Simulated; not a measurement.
# Sc2Cl6, a composed functional: a self-consistent calculation at fixed positions

Program: an electronic-structure code (development build), plane waves with its own PAW datasets. The cell is disordered. It was generated, and needn't be a real material.

## Input

Lengths are in Å, energies in eV and positions fractional. Keys for the starting density, mixing and convergence are left out.

```yaml
crystal:
  lattice:
    - [6.089741, 0.900556, -0.159617]
    - [-1.235368, 5.946198, 0.02175]
    - [0.394944, 0.585702, 5.739663]
  atoms:
    - { symbol: Sc, position: [0.386877, 0.232383, 0.569125] }
    - { symbol: Sc, position: [0.873694, 0.251894, 0.958256] }
    - { symbol: Cl, position: [0.284476, 0.724575, 0.553394] }
    - { symbol: Cl, position: [0.689552, 0.836284, 0.70303] }
    - { symbol: Cl, position: [0.741695, 0.628923, 0.307749] }
    - { symbol: Cl, position: [0.368262, 0.020173, 0.092154] }
    - { symbol: Cl, position: [0.041389, 0.760759, 0.952457] }
    - { symbol: Cl, position: [0.420512, 0.491059, 0.026393] }
kpoints:
  mp_grid: { grid: [3, 3, 3], shift: [0.0, 0.0, 0.0] }
magnetization:
  spin_polarized: false
scf:
  occupations: { method: tetrahedron }
  lower_state_search: "off"
hamiltonian:
  pseudopotentials: { kind: paw }
  xc: { exchange: r2scan, correlation: pbesol }
basis:
  ecutwfc: 500
```

## Result

- Free energy: -10809.5041 eV per cell, -1351.1880 eV per atom (its zero depends on the PAW datasets)
- Valence electrons: 64
- k-points at the start of the run: 14
- Spin: not polarised

Electrons near each atom are the smooth valence density's integral over a sphere (radii in Å: Sc 1.40, Cl 1.28). The spheres may overlap, only waves up to 11 Å⁻¹ are summed, and the values aren't ionic charges.

| Atom | Electrons |
|---|---|
| Sc 1 | 8.94 |
| Sc 2 | 8.95 |
| Cl 3 | 6.14 |
| Cl 4 | 6.12 |
| Cl 5 | 6.12 |
| Cl 6 | 6.16 |
| Cl 7 | 6.12 |
| Cl 8 | 6.15 |

Long-wave Fourier components of the smooth valence density, as the integral over the cell of the density times exp(-iG·r), in electrons:

| h k l | d, Å | Re | Im |
|---|---|---|---|
| 1 0 0 | 6.136 | -7.98 | -2.67 |
| 0 1 0 | 6.037 | -0.79 | 2.59 |
| 0 0 1 | 5.749 | 7.49 | 5.57 |
| 1 -1 0 | 4.447 | 1.72 | -5.51 |
| 0 1 1 | 4.370 | 1.03 | 0.23 |
| 1 0 1 | 4.332 | 10.0 | 5.79 |
| 1 1 0 | 4.173 | -1.64 | 0.99 |
| 1 0 -1 | 4.071 | 8.66 | 3.41 |
| 0 1 -1 | 3.983 | -1.22 | -7.68 |
| 1 1 1 | 3.562 | 3.02 | -3.31 |
| 1 -1 -1 | 3.557 | 0.50 | 4.11 |
| 1 -1 1 | 3.479 | -11.2 | 2.30 |
| 1 1 -1 | 3.219 | 15.0 | -4.80 |
| 2 0 0 | 3.068 | -3.81 | 16.0 |

This state isn't known to be the ground state.
